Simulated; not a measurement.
# O6Sr2CuTe, revPBE: a self-consistent calculation at fixed positions

Program: an electronic-structure code (development build), plane waves with its own PAW datasets. The cell matches entry 1521260 of the Crystallography Open Database, at 1.021 times its volume per atom.

## Input

Lengths are in Å, energies in eV and positions fractional. Keys for the starting density, mixing and convergence are left out.

```yaml
crystal:
  lattice:
    - [0.0, 5.468418, 0.0]
    - [5.468418, 0.0, 0.0]
    - [2.734209, 2.734209, -4.262522]
  atoms:
    - { symbol: O, position: [0.206, 0.297, 0.0] }
    - { symbol: O, position: [0.297, 0.794, 0.0] }
    - { symbol: O, position: [0.794, 0.703, 0.0] }
    - { symbol: O, position: [0.703, 0.206, 0.0] }
    - { symbol: O, position: [0.28, 0.28, 0.44] }
    - { symbol: O, position: [0.72, 0.72, 0.56] }
    - { symbol: Sr, position: [0.75, 0.25, 0.5] }
    - { symbol: Sr, position: [0.25, 0.75, 0.5] }
    - { symbol: Cu, position: [0.0, 0.0, 0.0] }
    - { symbol: Te, position: [0.5, 0.5, 0.0] }
kpoints:
  mp_grid: { grid: [4, 4, 4], shift: [0.0, 0.0, 0.0] }
magnetization:
  spin_polarized: false
scf:
  occupations: { method: methfessel_paxton, width: 0.0383 }
  lower_state_search: "off"
hamiltonian:
  pseudopotentials: { kind: paw }
  xc: revpbe
basis:
  ecutwfc: 420
```

## Result

- Free energy: -24127.6269 eV per cell, -2412.7627 eV per atom (its zero depends on the PAW datasets)
- Energy extrapolated to zero smearing: -24127.6269 eV per cell
- Valence electrons: 91
- k-points at the start of the run: 14
- Spin: not polarised

Electrons near each atom are the smooth valence density's integral over a sphere (radii in Å: O 0.95, Sr 1.40, Cu 1.40, Te 1.40). The spheres may overlap, only waves up to 11 Å⁻¹ are summed, and the values aren't ionic charges.

| Atom | Electrons |
|---|---|
| O 1 | 5.74 |
| O 2 | 5.74 |
| O 3 | 5.74 |
| O 4 | 5.74 |
| O 5 | 5.77 |
| O 6 | 5.77 |
| Sr 7 | 8.04 |
| Sr 8 | 8.04 |
| Cu 9 | 18.85 |
| Te 10 | 15.44 |

Long-wave Fourier components of the smooth valence density, as its integral over the cell times exp(-iG·r), in electrons:

| h k l | d, Å | Re | Im |
|---|---|---|---|
| 0 1 0 | 4.603 | 2.34 | 0.00 |
| 0 1 1 | 4.603 | 2.34 | 0.00 |
| 1 0 0 | 4.603 | 2.34 | 0.00 |
| 1 0 1 | 4.603 | 2.34 | 0.00 |
| 0 0 1 | 4.263 | 26.3 | 0.00 |
| 1 1 1 | 3.867 | 23.4 | 0.00 |
| 1 -1 0 | 3.867 | 23.4 | 0.00 |
| 1 1 0 | 2.864 | 22.0 | 0.00 |
| 1 1 2 | 2.864 | 22.0 | 0.00 |
| 1 -1 1 | 2.864 | 22.0 | 0.00 |
| 1 -1 -1 | 2.864 | 22.0 | 0.00 |
| 0 2 1 | 2.734 | 24.8 | 0.00 |
| 2 0 1 | 2.734 | 24.8 | 0.00 |
| 0 1 2 | 2.522 | 9.54 | 0.00 |

This state isn't known to be the ground state.
